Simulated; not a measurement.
# Fe4Si2O8, r2SCAN: a self-consistent calculation at fixed positions

Program: an electronic-structure code (development build), plane waves with its own PAW datasets. The cell is strained, with displaced atoms. It was generated, and needn't be a real material.

## Input

Lengths are in Å, energies in eV and positions fractional. Keys for the starting density, mixing and convergence are left out.

```yaml
crystal:
  lattice:
    - [-0.276881, 3.944556, 3.953383]
    - [3.970149, -0.257498, 3.934]
    - [3.899368, 3.854392, -0.186717]
  atoms:
    - { symbol: Fe, position: [0.628441, 0.629687, 0.621545] }
    - { symbol: Fe, position: [0.116166, 0.634872, 0.619742] }
    - { symbol: Fe, position: [0.620474, 0.625194, 0.125911] }
    - { symbol: Fe, position: [0.626933, 0.126993, 0.624911] }
    - { symbol: Si, position: [0.005055, 0.000459, 0.007842] }
    - { symbol: Si, position: [0.247882, 0.244862, 0.247982] }
    - { symbol: O, position: [0.371962, 0.362864, 0.361812] }
    - { symbol: O, position: [0.353583, 0.892671, 0.87145] }
    - { symbol: O, position: [0.372978, 0.358861, 0.900814] }
    - { symbol: O, position: [0.881199, 0.348318, 0.889423] }
    - { symbol: O, position: [0.908304, 0.369633, 0.356566] }
    - { symbol: O, position: [0.882207, 0.88879, 0.876697] }
    - { symbol: O, position: [0.365309, 0.911906, 0.366591] }
    - { symbol: O, position: [0.889741, 0.883595, 0.355371] }
kpoints:
  mp_grid: { grid: [4, 4, 4], shift: [0.5, 0.0, 0.5] }
magnetization:
  spin_polarized: false
scf:
  occupations: { method: fermi_dirac }
  lower_state_search: "off"
hamiltonian:
  pseudopotentials: { kind: paw }
  xc: r2scan
basis:
  ecutwfc: 500
```

## Result

- Free energy: -23771.2437 eV per cell, -1697.9460 eV per atom (its zero depends on the PAW datasets)
- Energy extrapolated to zero smearing: -23771.2342 eV per cell
- Valence electrons: 120
- k-points at the start of the run: 32
- Spin: not polarised

Electrons near each atom are the smooth valence density's integral over a sphere (radii in Å: Fe 1.40, Si 1.40, O 0.95). The spheres may overlap, only waves up to 11 Å⁻¹ are summed, and the values aren't ionic charges.

| Atom | Electrons |
|---|---|
| Fe 1 | 15.72 |
| Fe 2 | 15.78 |
| Fe 3 | 15.74 |
| Fe 4 | 15.87 |
| Si 5 | 6.87 |
| Si 6 | 7.59 |
| O 7 | 5.93 |
| O 8 | 5.84 |
| O 9 | 5.87 |
| O 10 | 5.84 |
| O 11 | 5.86 |
| O 12 | 5.90 |
| O 13 | 5.89 |
| O 14 | 5.90 |

Long-wave Fourier components of the smooth valence density, as the integral over the cell of the density times exp(-iG·r), in electrons:

| h k l | d, Å | Re | Im |
|---|---|---|---|
| 1 0 0 | 4.814 | -14.4 | 15.3 |
| 0 1 0 | 4.786 | -13.1 | 14.6 |
| 0 0 1 | 4.675 | -15.4 | 14.1 |
| 1 1 1 | 4.394 | -14.3 | -15.3 |
| 0 1 1 | 4.058 | -1.37 | -0.18 |
| 1 1 0 | 4.030 | -0.58 | -0.03 |
| 1 0 1 | 4.014 | -2.07 | -0.14 |
| 1 -1 0 | 2.987 | 2.35 | -2.00 |
| 1 0 -1 | 2.939 | 2.09 | -0.33 |
| 0 1 -1 | 2.910 | 2.05 | -3.09 |
| 1 2 1 | 2.786 | 2.00 | 0.88 |
| 2 1 1 | 2.783 | 1.79 | -0.78 |
| 1 1 2 | 2.737 | 1.58 | 0.31 |
| 1 -1 -1 | 2.532 | 14.6 | 16.7 |

This state isn't known to be the ground state. Spin polarisation was switched off, and a magnetic state may lie much lower.
